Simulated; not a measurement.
# Pr4In2Ge4, PBE: a self-consistent calculation at fixed positions

Program: an electronic-structure code (development build), plane waves with its own PAW datasets. The cell is a known structure type with other elements put in, at an estimated volume. It was generated, and needn't be a real material.

## Input

Lengths are in Å, energies in eV and positions fractional. Keys for the starting density, mixing and convergence are left out.

```yaml
crystal:
  lattice:
    - [7.460419, 0.0, 0.0]
    - [0.0, 7.460419, 0.0]
    - [0.0, 0.0, 4.309519]
  atoms:
    - { symbol: Pr, position: [0.17864, 0.67864, 0.5] }
    - { symbol: Pr, position: [0.32136, 0.17864, 0.5] }
    - { symbol: Pr, position: [0.82136, 0.32136, 0.5] }
    - { symbol: Pr, position: [0.67864, 0.82136, 0.5] }
    - { symbol: In, position: [0.0, 0.0, 0.0] }
    - { symbol: In, position: [0.5, 0.5, 0.0] }
    - { symbol: Ge, position: [0.37987, 0.87987, 0.0] }
    - { symbol: Ge, position: [0.12013, 0.37987, 0.0] }
    - { symbol: Ge, position: [0.62013, 0.12013, 0.0] }
    - { symbol: Ge, position: [0.87987, 0.62013, 0.0] }
kpoints:
  mp_grid: { grid: [3, 3, 4], shift: [0.5, 0.5, 0.0] }
magnetization:
  spin_polarized: false
scf:
  occupations: { method: fermi_dirac, width: 0.037 }
  lower_state_search: "off"
hamiltonian:
  pseudopotentials: { kind: paw }
  xc: pbe
basis:
  ecutwfc: 420
```

## Result

- Free energy: -56118.0399 eV per cell, -5611.8040 eV per atom (its zero depends on the PAW datasets)
- Energy extrapolated to zero smearing: -56117.8810 eV per cell
- Valence electrons: 134
- k-points at the start of the run: 9
- Spin: not polarised

Electrons near each atom are the smooth valence density's integral over a sphere (radii in Å: Pr 1.40, In 1.40, Ge 1.40). The spheres may overlap, only waves up to 11 Å⁻¹ are summed, and the values aren't ionic charges.

| Atom | Electrons |
|---|---|
| Pr 1 | 10.45 |
| Pr 2 | 10.45 |
| Pr 3 | 10.45 |
| Pr 4 | 10.45 |
| In 5 | 11.45 |
| In 6 | 11.45 |
| Ge 7 | 13.05 |
| Ge 8 | 13.05 |
| Ge 9 | 13.05 |
| Ge 10 | 13.05 |

Long-wave Fourier components of the smooth valence density, as its integral over the cell times exp(-iG·r), in electrons:

| h k l | d, Å | Re | Im |
|---|---|---|---|
| 1 1 0 | 5.275 | -11.9 | 0.00 |
| 1 -1 0 | 5.275 | -11.9 | 0.00 |
| 0 0 1 | 4.309 | 32.0 | 0.00 |
| 0 2 0 | 3.730 | 2.37 | 0.00 |
| 2 0 0 | 3.730 | 2.37 | 0.00 |
| 1 1 1 | 3.337 | -0.45 | 0.00 |
| 1 1 -1 | 3.337 | -0.45 | 0.00 |
| 1 -1 1 | 3.337 | -0.45 | 0.00 |
| 1 -1 -1 | 3.337 | -0.45 | 0.00 |
| 1 2 0 | 3.336 | 10.2 | 0.00 |
| 1 -2 0 | 3.336 | -10.2 | 0.00 |
| 2 1 0 | 3.336 | -10.2 | 0.00 |
| 2 -1 0 | 3.336 | 10.2 | 0.00 |
| 0 2 1 | 2.820 | 29.0 | 0.00 |

This state isn't known to be the ground state.
